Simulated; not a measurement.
# Hg4Se4, r2SCAN: a self-consistent calculation at fixed positions

Program: an electronic-structure code (development build), plane waves with its own PAW datasets. The cell is strained, with displaced atoms. It was generated, and needn't be a real material.

## Input

Lengths are in Å, energies in eV and positions fractional. Keys for the starting density, mixing and convergence are left out.

```yaml
crystal:
  lattice:
    - [-2.94414, 3.101485, 6.140489]
    - [3.005315, -2.907657, 6.074162]
    - [2.980324, 3.010167, 0.063751]
  atoms:
    - { symbol: Hg, position: [0.97065, 0.005611, 0.982647] }
    - { symbol: Hg, position: [0.982594, 0.520429, 0.47582] }
    - { symbol: Hg, position: [0.497749, 0.010819, 0.483086] }
    - { symbol: Hg, position: [0.520717, 0.50281, 0.011453] }
    - { symbol: Se, position: [0.114513, 0.132809, 0.509728] }
    - { symbol: Se, position: [0.117737, 0.64749, 0.032331] }
    - { symbol: Se, position: [0.639804, 0.125579, 0.005375] }
    - { symbol: Se, position: [0.617014, 0.638051, 0.51343] }
kpoints:
  mp_grid: { grid: [3, 3, 4], shift: [0.0, 0.5, 0.0] }
magnetization:
  spin_polarized: false
scf:
  occupations: { method: fermi_dirac }
  lower_state_search: "off"
hamiltonian:
  pseudopotentials: { kind: paw }
  xc: r2scan
basis:
  ecutwfc: 500
```

## Result

- Free energy: -77224.7308 eV per cell, -9653.0913 eV per atom (its zero depends on the PAW datasets)
- Energy extrapolated to zero smearing: -77224.7285 eV per cell
- Valence electrons: 144
- k-points at the start of the run: 19
- Spin: not polarised

Electrons near each atom are the smooth valence density's integral over a sphere (radii in Å: Hg 1.40, Se 1.40). The spheres may overlap, only waves up to 11 Å⁻¹ are summed, and the values aren't ionic charges.

| Atom | Electrons |
|---|---|
| Hg 1 | 18.82 |
| Hg 2 | 18.67 |
| Hg 3 | 18.65 |
| Hg 4 | 18.66 |
| Se 5 | 15.07 |
| Se 6 | 15.17 |
| Se 7 | 15.30 |
| Se 8 | 15.22 |

Long-wave Fourier components of the smooth valence density, as the integral over the cell of the density times exp(-iG·r), in electrons:

| h k l | d, Å | Re | Im |
|---|---|---|---|
| 1 0 0 | 7.001 | 1.45 | 8.88 |
| 0 1 0 | 6.902 | 1.99 | 2.40 |
| 1 1 0 | 6.105 | 2.18 | 1.17 |
| 0 0 1 | 4.234 | -0.09 | -4.59 |
| 1 -1 0 | 4.228 | 0.08 | -1.34 |
| 2 1 0 | 3.689 | -0.70 | 7.61 |
| 1 0 1 | 3.664 | -0.57 | 4.49 |
| 1 2 0 | 3.645 | -0.31 | 4.21 |
| 0 1 1 | 3.624 | 2.54 | 3.77 |
| 0 1 -1 | 3.595 | -0.85 | -4.63 |
| 1 0 -1 | 3.584 | 2.34 | 4.12 |
| 1 1 1 | 3.529 | 62.2 | 50.2 |
| 2 0 0 | 3.501 | 55.8 | -42.4 |
| 0 2 0 | 3.451 | 48.2 | -53.5 |

This state isn't known to be the ground state.
